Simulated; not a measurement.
# Sr8H16, PBE: a self-consistent calculation at fixed positions

Program: an electronic-structure code (development build), plane waves with its own PAW datasets. The cell is a slab in vacuum. It was generated, and needn't be a real material.

## Input

Lengths are in Å, energies in eV and positions fractional. Keys for the starting density, mixing and convergence are left out.

```yaml
crystal:
  lattice:
    - [3.799428, 0.0, 0.0]
    - [0.033414, -6.204334, 0.0]
    - [0.0, 0.0, 25.323013]
  atoms:
    - { symbol: Sr, position: [0.260583, 0.235823, 0.186713] }
    - { symbol: Sr, position: [0.25146, 0.201307, 0.448321] }
    - { symbol: Sr, position: [0.697019, 0.71614, 0.177746] }
    - { symbol: Sr, position: [0.671585, 0.682039, 0.45578] }
    - { symbol: Sr, position: [0.780767, 0.265085, 0.035716] }
    - { symbol: Sr, position: [0.756967, 0.210529, 0.316383] }
    - { symbol: Sr, position: [0.234287, 0.734675, 0.040405] }
    - { symbol: Sr, position: [0.210664, 0.685515, 0.308019] }
    - { symbol: H, position: [0.256139, 0.243041, 0.013036] }
    - { symbol: H, position: [0.255224, 0.194437, 0.287302] }
    - { symbol: H, position: [0.756093, 0.699506, 0.056465] }
    - { symbol: H, position: [0.722651, 0.737234, 0.34201] }
    - { symbol: H, position: [0.776212, 0.259555, 0.167969] }
    - { symbol: H, position: [0.748812, 0.215917, 0.42966] }
    - { symbol: H, position: [0.209352, 0.7178, 0.20443] }
    - { symbol: H, position: [0.186926, 0.675227, 0.471485] }
    - { symbol: H, position: [0.285418, 0.993917, 0.104712] }
    - { symbol: H, position: [0.155535, 0.913295, 0.37778] }
    - { symbol: H, position: [0.667141, 0.975439, 0.248394] }
    - { symbol: H, position: [0.729883, 0.914471, 0.521476] }
    - { symbol: H, position: [0.752911, 0.463365, 0.247698] }
    - { symbol: H, position: [0.704045, 0.366807, 0.510509] }
    - { symbol: H, position: [0.278383, 0.483771, 0.112568] }
    - { symbol: H, position: [0.222937, 0.428729, 0.389207] }
kpoints:
  mp_grid: { grid: [5, 3, 1], shift: [0.5, 0.5, 0.0] }
magnetization:
  spin_polarized: false
scf:
  occupations: { method: cold, width: 0.24 }
  lower_state_search: "off"
hamiltonian:
  pseudopotentials: { kind: paw }
  xc: pbe
basis:
  ecutwfc: 420
```

## Result

- Free energy: -28606.2224 eV per cell, -1191.9259 eV per atom (its zero depends on the PAW datasets)
- Energy extrapolated to zero smearing: -28606.2042 eV per cell
- Valence electrons: 96
- k-points at the start of the run: 8
- Spin: not polarised

Electrons near each atom are the smooth valence density's integral over a sphere (radii in Å: Sr 1.40, H 0.66). The spheres may overlap, only waves up to 11 Å⁻¹ are summed, and the values aren't ionic charges.

| Atom | Electrons |
|---|---|
| Sr 1 | 8.21 |
| Sr 2 | 8.25 |
| Sr 3 | 8.19 |
| Sr 4 | 8.22 |
| Sr 5 | 8.16 |
| Sr 6 | 8.18 |
| Sr 7 | 8.25 |
| Sr 8 | 8.16 |
| H 9 | 0.73 |
| H 10 | 0.72 |
| H 11 | 0.74 |
| H 12 | 0.69 |
| H 13 | 0.74 |
| H 14 | 0.73 |
| H 15 | 0.73 |
| H 16 | 0.72 |
| H 17 | 0.62 |
| H 18 | 0.63 |
| H 19 | 0.64 |
| H 20 | 0.56 |
| H 21 | 0.65 |
| H 22 | 0.58 |
| H 23 | 0.63 |
| H 24 | 0.65 |

Long-wave Fourier components of the smooth valence density, as the integral over the cell of the density times exp(-iG·r), in electrons:

| h k l | d, Å | Re | Im |
|---|---|---|---|
| 0 0 1 | 25.323 | -1.05 | -55.7 |
| 0 0 2 | 12.662 | 7.65 | 0.84 |
| 0 0 3 | 8.441 | 0.23 | -15.6 |
| 0 0 4 | 6.331 | 14.3 | 1.04 |
| 0 1 0 | 6.204 | -4.92 | -1.34 |
| 0 1 1 | 6.026 | -1.76 | 3.20 |
| 0 1 -1 | 6.026 | -0.08 | -2.10 |
| 0 1 2 | 5.571 | 1.24 | 1.08 |
| 0 1 -2 | 5.571 | -3.40 | -0.72 |
| 0 0 5 | 5.065 | 2.55 | -16.0 |
| 0 1 3 | 4.999 | 0.86 | -0.52 |
| 0 1 -3 | 4.999 | 0.27 | -3.08 |
| 0 1 4 | 4.431 | 0.81 | -0.68 |
| 0 1 -4 | 4.431 | -3.87 | -0.23 |

This state isn't known to be the ground state.
